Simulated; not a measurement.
# Ba4Pt4Se3Ge2, RPBE: a self-consistent calculation at fixed positions

Program: an electronic-structure code (development build), plane waves with its own PAW datasets. The cell is a crystal's, with a point defect. It was generated, and needn't be a real material.

## Input

Lengths are in Å, energies in eV and positions fractional. Keys for the starting density, mixing and convergence are left out.

```yaml
crystal:
  lattice:
    - [7.123738, -0.086644, 0.059668]
    - [-0.085102, 6.90901, 0.03304]
    - [-2.78499, 0.075221, 8.510436]
  atoms:
    - { symbol: Ba, position: [0.254006, 0.250077, 0.073605] }
    - { symbol: Ba, position: [0.758348, 0.756053, 0.934667] }
    - { symbol: Pt, position: [0.614446, 0.243736, 0.436711] }
    - { symbol: Pt, position: [0.373169, 0.757545, 0.574506] }
    - { symbol: Se, position: [0.008547, 0.491437, 0.230287] }
    - { symbol: Se, position: [0.003036, 0.504202, 0.769436] }
    - { symbol: Se, position: [0.996168, 0.996654, 0.245505] }
    - { symbol: Ge, position: [0.776867, 0.270874, 0.699948] }
    - { symbol: Ge, position: [0.223393, 0.752865, 0.30216] }
    - { symbol: Ba, position: [0.221288, 0.26521, 0.544429] }
    - { symbol: Ba, position: [0.768441, 0.741328, 0.459308] }
    - { symbol: Pt, position: [0.609616, 0.253412, 0.88584] }
    - { symbol: Pt, position: [0.403682, 0.749668, 0.123174] }
kpoints:
  mp_grid: { grid: [3, 3, 2], shift: [0.5, 0.5, 0.5] }
magnetization:
  spin_polarized: false
scf:
  occupations: { method: fermi_dirac }
  lower_state_search: "off"
hamiltonian:
  pseudopotentials: { kind: paw }
  xc: rpbe
basis:
  ecutwfc: 420
```

## Result

- Free energy: -99018.8902 eV per cell, -7616.8377 eV per atom (its zero depends on the PAW datasets)
- Energy extrapolated to zero smearing: -99018.8305 eV per cell
- Valence electrons: 188
- k-points at the start of the run: 9
- Spin: not polarised

Electrons near each atom are the smooth valence density's integral over a sphere (radii in Å: Ba 1.40, Pt 1.40, Se 1.40, Ge 1.40). The spheres may overlap, only waves up to 11 Å⁻¹ are summed, and the values aren't ionic charges.

| Atom | Electrons |
|---|---|
| Ba 1 | 7.37 |
| Ba 2 | 7.35 |
| Pt 3 | 16.95 |
| Pt 4 | 16.93 |
| Se 5 | 15.14 |
| Se 6 | 15.23 |
| Se 7 | 15.14 |
| Ge 8 | 13.42 |
| Ge 9 | 13.44 |
| Ba 10 | 7.38 |
| Ba 11 | 7.37 |
| Pt 12 | 16.92 |
| Pt 13 | 16.94 |

Long-wave Fourier components of the smooth valence density, as its integral over the cell times exp(-iG·r), in electrons:

| h k l | d, Å | Re | Im |
|---|---|---|---|
| 0 0 1 | 8.533 | -11.1 | -15.0 |
| 0 1 0 | 6.907 | -16.2 | -0.08 |
| 1 0 0 | 6.788 | 1.22 | -0.46 |
| 1 0 -1 | 6.327 | 33.2 | 15.2 |
| 0 1 1 | 5.395 | 25.2 | -16.2 |
| 0 1 -1 | 5.343 | -31.0 | 15.6 |
| 1 -1 0 | 4.891 | -51.3 | -0.22 |
| 1 1 0 | 4.793 | 21.9 | -0.09 |
| 1 -1 -1 | 4.728 | 4.24 | 16.4 |
| 1 0 1 | 4.668 | -24.2 | -11.0 |
| 1 1 -1 | 4.606 | -11.9 | 12.4 |
| 0 0 2 | 4.267 | -19.6 | -2.61 |
| 1 0 -2 | 4.236 | -22.6 | 2.01 |
| 1 -1 1 | 3.883 | 14.9 | -13.4 |

This state isn't known to be the ground state.
